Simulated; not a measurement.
# S3Au3K5, a composed functional: a self-consistent calculation at fixed positions

Program: an electronic-structure code (development build), plane waves with its own PAW datasets. The system is an isolated atom, molecule or cluster in a periodic box.

## Input

Lengths are in Å, energies in eV and positions fractional. Keys for the starting density, mixing and convergence are left out.

```yaml
crystal:
  lattice:
    - [18.465874, 0.0, 0.0]
    - [0.0, 18.465874, 0.0]
    - [0.0, 0.0, 18.465874]
  atoms:
    - { symbol: S, position: [0.5, 0.5, 0.5] }
    - { symbol: Au, position: [0.5, 0.585226795, 0.414919355] }
    - { symbol: Au, position: [0.5, 0.585226795, 0.585080645] }
    - { symbol: S, position: [0.5, 0.670453591, 0.329838711] }
    - { symbol: K, position: [0.5, 0.432392206, 0.329838711] }
    - { symbol: K, position: [0.5, 0.328317176, 0.5] }
    - { symbol: K, position: [0.5, 0.432392206, 0.670161289] }
    - { symbol: Au, position: [0.5, 0.585226795, 0.244758066] }
    - { symbol: S, position: [0.5, 0.670453591, 0.670161289] }
    - { symbol: K, position: [0.335475956, 0.533189281, 0.5] }
    - { symbol: K, position: [0.335475956, 0.63726431, 0.329838711] }
kpoints:
  mp_grid: { grid: [1, 1, 1], shift: [0.0, 0.0, 0.0] }
magnetization:
  spin_polarized: false
scf:
  occupations: { method: fermi_dirac }
  lower_state_search: "off"
hamiltonian:
  pseudopotentials: { kind: paw }
  xc: { exchange: pbe, correlation: lyp }
basis:
  ecutwfc: 420
```

## Result

- Free energy: -49810.5682 eV per cell, -4528.2335 eV per atom (its zero depends on the PAW datasets)
- Energy extrapolated to zero smearing: -49810.3693 eV per cell
- Valence electrons: 120
- k-points at the start of the run: 1
- Spin: not polarised

Electrons near each atom are the smooth valence density's integral over a sphere (radii in Å: S 1.32, Au 1.40, K 1.40). The spheres may overlap, only waves up to 11 Å⁻¹ are summed, and the values aren't ionic charges.

| Atom | Electrons |
|---|---|
| S 1 | 5.65 |
| Au 2 | 18.09 |
| Au 3 | 18.05 |
| S 4 | 5.52 |
| K 5 | 7.81 |
| K 6 | 7.81 |
| K 7 | 7.79 |
| Au 8 | 17.84 |
| S 9 | 5.21 |
| K 10 | 7.80 |
| K 11 | 7.80 |

Long-wave Fourier components of the smooth valence density, as its integral over the cell times exp(-iG·r), in electrons:

| h k l | d, Å | Re | Im |
|---|---|---|---|
| 0 0 1 | 18.466 | -73.3 | -26.2 |
| 0 1 0 | 18.466 | -94.2 | 33.2 |
| 1 0 0 | 18.466 | -110 | -14.7 |
| 0 1 1 | 13.057 | 72.6 | 5.86 |
| 0 1 -1 | 13.057 | 43.0 | -35.8 |
| 1 0 1 | 13.057 | 59.7 | 32.9 |
| 1 0 -1 | 13.057 | 72.3 | -11.6 |
| 1 1 0 | 13.057 | 92.7 | -17.0 |
| 1 -1 0 | 13.057 | 79.1 | 40.6 |
| 1 1 1 | 10.661 | -63.5 | -19.5 |
| 1 1 -1 | 10.661 | -47.7 | 26.1 |
| 1 -1 1 | 10.661 | -31.6 | -35.2 |
| 1 -1 -1 | 10.661 | -63.7 | -8.03 |
| 0 0 2 | 9.233 | 2.09 | 5.42 |

This state isn't known to be the ground state.
